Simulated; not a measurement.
# Cu2O6C2H4, r2SCAN: a self-consistent calculation at fixed positions

Program: an electronic-structure code (development build), plane waves with its own PAW datasets. The cell is a slab in vacuum. It was generated, and needn't be a real material.

## Input

Lengths are in Å, energies in eV and positions fractional. Keys for the starting density, mixing and convergence are left out.

```yaml
crystal:
  lattice:
    - [3.215098, 0.0, 0.0]
    - [-1.077918, -7.138027, 0.0]
    - [0.0, 0.0, 13.797492]
  atoms:
    - { symbol: Cu, position: [0.521012, 0.514263, 0.147235] }
    - { symbol: Cu, position: [0.564543, 0.538883, 0.361516] }
    - { symbol: O, position: [0.147438, 0.469027, 0.255581] }
    - { symbol: O, position: [0.895005, 0.566803, 0.041244] }
    - { symbol: O, position: [0.455202, 0.241513, 0.12163] }
    - { symbol: O, position: [0.632198, 0.79924, 0.336907] }
    - { symbol: O, position: [0.600804, 0.788729, 0.175511] }
    - { symbol: O, position: [0.498999, 0.267925, 0.390315] }
    - { symbol: C, position: [0.438578, 0.154921, 0.045158] }
    - { symbol: C, position: [0.625519, 0.874313, 0.255619] }
    - { symbol: H, position: [0.40191, 0.005279, 0.041983] }
    - { symbol: H, position: [0.654711, 0.021595, 0.256841] }
    - { symbol: H, position: [0.092966, 0.345321, 0.256631] }
    - { symbol: H, position: [0.952586, 0.688454, 0.039298] }
kpoints:
  mp_grid: { grid: [6, 3, 1], shift: [0.0, 0.5, 0.0] }
magnetization:
  spin_polarized: false
scf:
  occupations: { method: fermi_dirac }
  lower_state_search: "off"
hamiltonian:
  pseudopotentials: { kind: paw }
  xc: r2scan
basis:
  ecutwfc: 500
```

## Result

- Free energy: -17228.6072 eV per cell, -1230.6148 eV per atom (its zero depends on the PAW datasets)
- Energy extrapolated to zero smearing: -17228.4913 eV per cell
- Valence electrons: 86
- k-points at the start of the run: 10
- Spin: not polarised

Electrons near each atom are the smooth valence density's integral over a sphere (radii in Å: Cu 1.40, O 0.95, C 1.06, H 0.66). The spheres may overlap, only waves up to 11 Å⁻¹ are summed, and the values aren't ionic charges.

| Atom | Electrons |
|---|---|
| Cu 1 | 18.99 |
| Cu 2 | 18.64 |
| O 3 | 5.92 |
| O 4 | 5.88 |
| O 5 | 5.92 |
| O 6 | 6.00 |
| O 7 | 5.97 |
| O 8 | 5.31 |
| C 9 | 4.63 |
| C 10 | 5.64 |
| H 11 | 0.86 |
| H 12 | 0.92 |
| H 13 | 1.30 |
| H 14 | 1.36 |

Long-wave Fourier components of the smooth valence density, as its integral over the cell times exp(-iG·r), in electrons:

| h k l | d, Å | Re | Im |
|---|---|---|---|
| 0 0 1 | 13.797 | 9.27 | -62.1 |
| 0 1 0 | 7.138 | -37.9 | 6.19 |
| 0 0 2 | 6.899 | -13.9 | -3.77 |
| 0 1 1 | 6.340 | 5.11 | 26.5 |
| 0 1 -1 | 6.340 | -9.07 | -29.4 |
| 0 1 2 | 4.961 | 3.31 | -7.35 |
| 0 1 -2 | 4.961 | 8.78 | -8.71 |
| 0 0 3 | 4.599 | 5.93 | -19.7 |
| 0 1 3 | 3.866 | -7.18 | 15.9 |
| 0 1 -3 | 3.866 | 5.03 | -9.58 |
| 0 2 0 | 3.569 | 18.9 | -6.08 |
| 0 2 1 | 3.455 | 3.13 | -19.8 |
| 0 2 -1 | 3.455 | 3.09 | 9.57 |
| 0 0 4 | 3.449 | -28.1 | -3.55 |

This state isn't known to be the ground state.
